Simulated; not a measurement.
# MnCl2, a composed functional: a self-consistent calculation at fixed positions

Program: an electronic-structure code (development build), plane waves with its own PAW datasets. The cell is strained, with displaced atoms. It was generated, and needn't be a real material.

## Input

Lengths are in Å, energies in eV and positions fractional. Keys for the starting density, mixing and convergence are left out.

```yaml
crystal:
  lattice:
    - [3.668036, 0.022495, 0.051944]
    - [-1.814537, 3.192569, -0.015607]
    - [0.069076, -2.116966, 5.590043]
  atoms:
    - { symbol: Mn, position: [0.951574, 0.973485, 0.004997], spin: 4.5 }
    - { symbol: Cl, position: [0.231677, 0.476122, 0.792401] }
    - { symbol: Cl, position: [0.728885, 0.475954, 0.256311] }
kpoints:
  mp_grid: { grid: [3, 4, 2], shift: [0, 0, 0] }
magnetization:
  spin_polarized: true
scf:
  occupations: { method: gaussian, width: 0.1442 }
hamiltonian:
  pseudopotentials: { kind: paw }
  xc:
    exchange: hjs_pbesol
    correlation: pbesol
    exx: { coeff: 0.228, omega: 0.294 }
basis:
  ecutwfc: 420
```

## Result

The hybrid ran on the mesh above. Its free energy and density were then corrected to a 6×6×3 mesh, by adding the change that a PBEsol run showed between the two meshes.

- Free energy: -6012.9414 eV per cell, -2004.3138 eV per atom (its zero depends on the PAW datasets)
- Valence electrons: 29
- k-points at the start of the run: 14
- Spin: collinear
- Total spin moment of the cell: about 5.0 μB

Electrons near each atom are the smooth valence density's integral over a sphere (radii in Å: Mn 1.40, Cl 1.28). The spheres may overlap, only waves up to 11 Å⁻¹ are summed, and the values aren't ionic charges. The spin moments are the program's own, from other spheres that don't overlap.

| Atom | Electrons | Spin moment, μB |
|---|---|---|
| Mn 1 | 14.01 | 4.36 |
| Cl 2 | 6.33 | 0.09 |
| Cl 3 | 6.27 | 0.09 |

Long-wave Fourier components of the smooth valence density, as the integral over the cell of the density times exp(-iG·r), in electrons:

| h k l | d, Å | Re | Im |
|---|---|---|---|
| 0 0 1 | 5.595 | 14.3 | -0.65 |
| 1 0 0 | 3.159 | 10.0 | 3.16 |
| 0 1 -1 | 3.143 | 9.52 | 1.81 |
| 1 -1 0 | 3.099 | 10.4 | 1.44 |
| 0 1 0 | 2.999 | 3.18 | 0.64 |
| 1 -1 1 | 2.984 | 3.38 | 2.35 |
| 1 0 -1 | 2.962 | 3.04 | 1.50 |
| 0 0 2 | 2.798 | 4.11 | 1.22 |
| 1 0 1 | 2.579 | 14.5 | 2.38 |
| 0 1 -2 | 2.539 | 13.7 | 4.37 |
| 1 -1 -1 | 2.501 | 14.1 | 2.18 |
| 1 -1 2 | 2.329 | 7.63 | 1.03 |
| 0 1 1 | 2.325 | 8.01 | 1.17 |
| 1 0 -2 | 2.284 | 7.07 | 2.66 |

This state isn't known to be the ground state. The atoms' spin moments are those before the correction to the finer mesh.
